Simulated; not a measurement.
# CB2CeNi2, PBE: a self-consistent calculation at fixed positions

Program: an electronic-structure code (development build), plane waves with its own PAW datasets. The cell is a known structure type with other elements put in, then strained and with its atoms displaced. It was generated, and needn't be a real material.

## Input

Lengths are in Å, energies in eV and positions fractional. Keys for the starting density, mixing and convergence are left out.

```yaml
crystal:
  lattice:
    - [-0.029994, 3.735805, -0.056906]
    - [3.747694, -0.029994, 0.015004]
    - [1.836755, 1.936707, -5.42501]
  atoms:
    - { symbol: C, position: [0.008841, 0.997914, 0.995627] }
    - { symbol: B, position: [0.142734, 0.147573, 0.719741] }
    - { symbol: B, position: [0.858368, 0.839699, 0.275209] }
    - { symbol: Ce, position: [0.512068, 0.49902, 0.991007] }
    - { symbol: Ni, position: [0.763485, 0.247571, 0.499248] }
    - { symbol: Ni, position: [0.242279, 0.753885, 0.500512] }
kpoints:
  mp_grid: { grid: [5, 5, 4], shift: [0.5, 0.5, 0.5] }
magnetization:
  spin_polarized: false
scf:
  occupations: { method: fermi_dirac }
  lower_state_search: "off"
hamiltonian:
  pseudopotentials: { kind: paw }
  xc: pbe
basis:
  ecutwfc: 420
```

## Result

- Free energy: -18820.2787 eV per cell, -3136.7131 eV per atom (its zero depends on the PAW datasets)
- Energy extrapolated to zero smearing: -18820.1605 eV per cell
- Valence electrons: 58
- k-points at the start of the run: 50
- Spin: not polarised

Electrons near each atom are the smooth valence density's integral over a sphere (radii in Å: C 1.06, B 1.15, Ce 1.40, Ni 1.38). The spheres may overlap, only waves up to 11 Å⁻¹ are summed, and the values aren't ionic charges.

| Atom | Electrons |
|---|---|
| C 1 | 4.20 |
| B 2 | 3.20 |
| B 3 | 3.13 |
| Ce 4 | 9.34 |
| Ni 5 | 17.78 |
| Ni 6 | 17.78 |

Long-wave Fourier components of the smooth valence density, as its integral over the cell times exp(-iG·r), in electrons:

| h k l | d, Å | Re | Im |
|---|---|---|---|
| 0 0 1 | 5.402 | -21.5 | 0.55 |
| 1 0 1 | 3.563 | -2.65 | 0.10 |
| 0 1 0 | 3.549 | -0.55 | 0.07 |
| 0 1 1 | 3.532 | -1.29 | -0.11 |
| 1 0 0 | 3.496 | 1.09 | 0.24 |
| 0 0 2 | 2.701 | 29.4 | 0.51 |
| 1 -1 0 | 2.666 | -17.5 | -0.20 |
| 1 0 2 | 2.633 | -1.78 | -0.21 |
| 1 1 1 | 2.624 | -17.6 | 0.60 |
| 0 1 -1 | 2.607 | -3.68 | 0.09 |
| 0 1 2 | 2.587 | -2.31 | -0.39 |
| 1 0 -1 | 2.553 | -4.77 | 0.32 |
| 1 -1 1 | 2.417 | 28.2 | -0.43 |
| 1 1 2 | 2.376 | 28.1 | -0.37 |

This state isn't known to be the ground state.
